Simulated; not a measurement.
# RbO8AuAl2, PBE: a self-consistent calculation at fixed positions

Program: an electronic-structure code (development build), plane waves with its own PAW datasets. The cell is a known structure type with other elements put in, then strained and with its atoms displaced. It was generated, and needn't be a real material.

## Input

Lengths are in Å, energies in eV and positions fractional. Keys for the starting density, mixing and convergence are left out.

```yaml
crystal:
  lattice:
    - [0.025637, 4.990958, 0.008735]
    - [5.075427, -2.469024, 0.076693]
    - [3.007118, 0.00509, -6.261444]
  atoms:
    - { symbol: Rb, position: [0.478655, 0.981788, 0.508171] }
    - { symbol: O, position: [0.659375, 0.366151, 0.074697] }
    - { symbol: O, position: [0.320741, 0.634512, 0.927684] }
    - { symbol: Au, position: [0.006931, 0.002322, 0.998775] }
    - { symbol: O, position: [0.353517, 0.242064, 0.792239] }
    - { symbol: O, position: [0.135964, 0.764297, 0.196737] }
    - { symbol: O, position: [0.637754, 0.769517, 0.208503] }
    - { symbol: O, position: [0.879679, 0.239679, 0.780988] }
    - { symbol: Al, position: [0.705356, 0.393311, 0.84708] }
    - { symbol: Al, position: [0.298982, 0.602911, 0.154165] }
    - { symbol: O, position: [0.867642, 0.706598, 0.66232] }
    - { symbol: O, position: [0.153917, 0.300195, 0.347446] }
kpoints:
  mp_grid: { grid: [4, 4, 3], shift: [0.5, 0.0, 0.5] }
magnetization:
  spin_polarized: false
scf:
  occupations: { method: fermi_dirac }
  lower_state_search: "off"
hamiltonian:
  pseudopotentials: { kind: paw }
  xc: pbe
basis:
  ecutwfc: 420
```

## Result

- Free energy: -22014.7953 eV per cell, -1834.5663 eV per atom (its zero depends on the PAW datasets)
- Energy extrapolated to zero smearing: -22014.5038 eV per cell
- Valence electrons: 82
- k-points at the start of the run: 24
- Spin: not polarised

Electrons near each atom are the smooth valence density's integral over a sphere (radii in Å: Rb 1.40, O 0.95, Au 1.40, Al 1.40). The spheres may overlap, only waves up to 11 Å⁻¹ are summed, and the values aren't ionic charges.

| Atom | Electrons |
|---|---|
| Rb 1 | 7.50 |
| O 2 | 5.61 |
| O 3 | 5.63 |
| Au 4 | 18.69 |
| O 5 | 5.72 |
| O 6 | 5.80 |
| O 7 | 5.68 |
| O 8 | 5.71 |
| Al 9 | 6.84 |
| Al 10 | 7.55 |
| O 11 | 5.55 |
| O 12 | 5.55 |

Long-wave Fourier components of the smooth valence density, as its integral over the cell times exp(-iG·r), in electrons:

| h k l | d, Å | Re | Im |
|---|---|---|---|
| 0 0 1 | 6.309 | 21.2 | 0.80 |
| 0 1 1 | 4.809 | 13.0 | 0.17 |
| 0 1 0 | 4.622 | 10.5 | 0.53 |
| 1 0 0 | 4.411 | 10.0 | -2.75 |
| 1 -1 0 | 4.372 | 10.8 | -0.26 |
| 1 0 1 | 4.004 | 7.53 | 1.03 |
| 1 -1 -1 | 3.988 | 9.09 | -0.73 |
| 0 1 2 | 3.335 | 26.4 | -0.20 |
| 1 0 -1 | 3.321 | 12.7 | -1.69 |
| 1 -1 1 | 3.297 | 14.1 | -0.86 |
| 0 0 2 | 3.154 | 2.19 | -1.22 |
| 0 1 -1 | 3.152 | -4.47 | 0.07 |
| 1 0 2 | 2.844 | 13.5 | -1.36 |
| 1 -1 -2 | 2.843 | 15.4 | -2.49 |

This state isn't known to be the ground state.
